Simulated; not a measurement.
# Y2Mn4, a composed functional: a self-consistent calculation at fixed positions

Program: an electronic-structure code (development build), plane waves with its own PAW datasets. The cell is strained, with displaced atoms. It was generated, and needn't be a real material.

## Input

Lengths are in Å, energies in eV and positions fractional. Keys for the starting density, mixing and convergence are left out.

```yaml
crystal:
  lattice:
    - [-0.124986, 3.992379, 3.929788]
    - [3.761165, -0.088548, 3.89335]
    - [3.718981, 3.913757, -0.046364]
  atoms:
    - { symbol: "Y", position: [0.94344, 0.023528, 0.983555] }
    - { symbol: "Y", position: [0.258985, 0.245351, 0.225607] }
    - { symbol: Mn, position: [0.601541, 0.60688, 0.655328] }
    - { symbol: Mn, position: [0.147933, 0.604683, 0.649172] }
    - { symbol: Mn, position: [0.608757, 0.642638, 0.127006] }
    - { symbol: Mn, position: [0.599035, 0.127905, 0.654613] }
kpoints:
  mp_grid: { grid: [4, 4, 4], shift: [0.0, 0.0, 0.0] }
magnetization:
  spin_polarized: false
scf:
  occupations: { method: tetrahedron }
  lower_state_search: "off"
hamiltonian:
  pseudopotentials: { kind: paw }
  xc: { exchange: r2scan, correlation: pbe }
basis:
  ecutwfc: 500
```

## Result

- Free energy: -23325.9154 eV per cell, -3887.6526 eV per atom (its zero depends on the PAW datasets)
- Valence electrons: 82
- k-points at the start of the run: 36
- Spin: not polarised

Electrons near each atom are the smooth valence density's integral over a sphere (radii in Å: Y 1.40, Mn 1.40). The spheres may overlap, only waves up to 11 Å⁻¹ are summed, and the values aren't ionic charges.

| Atom | Electrons |
|---|---|
| Y 1 | 8.85 |
| Y 2 | 8.85 |
| Mn 3 | 14.31 |
| Mn 4 | 14.28 |
| Mn 5 | 14.27 |
| Mn 6 | 14.31 |

Long-wave Fourier components of the smooth valence density, as its integral over the cell times exp(-iG·r), in electrons:

| h k l | d, Å | Re | Im |
|---|---|---|---|
| 1 0 0 | 4.607 | -16.0 | 7.83 |
| 0 1 0 | 4.548 | -11.3 | 7.64 |
| 0 0 1 | 4.484 | -4.11 | 15.3 |
| 1 1 1 | 4.412 | -14.1 | -5.21 |
| 1 0 1 | 3.994 | 0.95 | 1.84 |
| 1 1 0 | 3.934 | 1.32 | 1.91 |
| 0 1 1 | 3.799 | 2.78 | -1.80 |
| 1 -1 0 | 2.814 | 9.27 | 5.23 |
| 0 1 -1 | 2.807 | 8.71 | 3.26 |
| 2 1 1 | 2.799 | 9.12 | 6.20 |
| 1 0 -1 | 2.763 | 8.02 | 5.67 |
| 1 2 1 | 2.704 | 9.08 | -1.41 |
| 1 1 2 | 2.696 | 7.84 | -0.69 |
| 2 0 1 | 2.427 | 16.9 | 16.4 |

This state isn't known to be the ground state.
